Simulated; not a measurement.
# Eu2Re2O8, r2SCAN: a self-consistent calculation at fixed positions

Program: an electronic-structure code (development build), plane waves with its own PAW datasets. The cell is a known structure type with other elements put in, at an estimated volume. It was generated, and needn't be a real material.

## Input

Lengths are in Å, energies in eV and positions fractional. Keys for the starting density, mixing and convergence are left out.

```yaml
crystal:
  lattice:
    - [0.0, 5.393814, 0.0]
    - [5.393814, 0.0, 0.0]
    - [2.696907, 2.696907, -6.006245]
  atoms:
    - { symbol: Eu, position: [0.875, 0.625, 0.75] }
    - { symbol: Eu, position: [0.125, 0.375, 0.25] }
    - { symbol: Re, position: [0.375, 0.125, 0.75] }
    - { symbol: Re, position: [0.625, 0.875, 0.25] }
    - { symbol: O, position: [0.21821, 0.34291, 0.58738] }
    - { symbol: O, position: [0.84291, 0.19441, 0.08738] }
    - { symbol: O, position: [0.69441, 0.06971, 0.58738] }
    - { symbol: O, position: [0.56971, 0.71821, 0.08738] }
    - { symbol: O, position: [0.78179, 0.65709, 0.41262] }
    - { symbol: O, position: [0.15709, 0.80559, 0.91262] }
    - { symbol: O, position: [0.30559, 0.93029, 0.41262] }
    - { symbol: O, position: [0.43029, 0.28179, 0.91262] }
kpoints:
  mp_grid: { grid: [4, 4, 3], shift: [0.0, 0.0, 0.5] }
magnetization:
  spin_polarized: false
scf:
  occupations: { method: fermi_dirac, width: 0.0266 }
  lower_state_search: standard
hamiltonian:
  pseudopotentials: { kind: paw }
  xc: r2scan
basis:
  ecutwfc: 500
```

## Result

- Free energy: -43862.3788 eV per cell, -3655.1982 eV per atom (its zero depends on the PAW datasets)
- Energy extrapolated to zero smearing: -43862.3573 eV per cell
- Valence electrons: 112
- k-points at the start of the run: 26
- Spin: not polarised

Electrons near each atom are the smooth valence density's integral over a sphere (radii in Å: Eu 1.40, Re 1.40, O 0.95). The spheres may overlap, only waves up to 11 Å⁻¹ are summed, and the values aren't ionic charges.

| Atom | Electrons |
|---|---|
| Eu 1 | 14.63 |
| Eu 2 | 14.63 |
| Re 3 | 15.29 |
| Re 4 | 15.29 |
| O 5 | 5.80 |
| O 6 | 5.80 |
| O 7 | 5.80 |
| O 8 | 5.80 |
| O 9 | 5.80 |
| O 10 | 5.80 |
| O 11 | 5.80 |
| O 12 | 5.80 |

Long-wave Fourier components of the smooth valence density, as its integral over the cell times exp(-iG·r), in electrons:

| h k l | d, Å | Re | Im |
|---|---|---|---|
| 0 1 0 | 4.920 | 2.98 | 0.00 |
| 0 1 1 | 4.920 | 2.99 | 0.00 |
| 1 0 0 | 4.920 | -2.99 | 0.00 |
| 1 0 1 | 4.920 | 2.99 | 0.00 |
| 1 1 0 | 3.220 | -38.6 | 0.00 |
| 1 1 2 | 3.220 | 38.6 | 0.00 |
| 1 -1 1 | 3.220 | 38.6 | 0.00 |
| 1 -1 -1 | 3.220 | -38.6 | 0.00 |
| 0 1 2 | 3.215 | -5.65 | 0.00 |
| 0 1 -1 | 3.215 | -5.66 | 0.00 |
| 1 0 2 | 3.215 | 5.66 | 0.00 |
| 1 0 -1 | 3.215 | -5.66 | 0.00 |
| 0 0 2 | 3.003 | -19.0 | 0.00 |
| 0 2 1 | 2.697 | 13.1 | 0.00 |

This state isn't known to be the ground state.
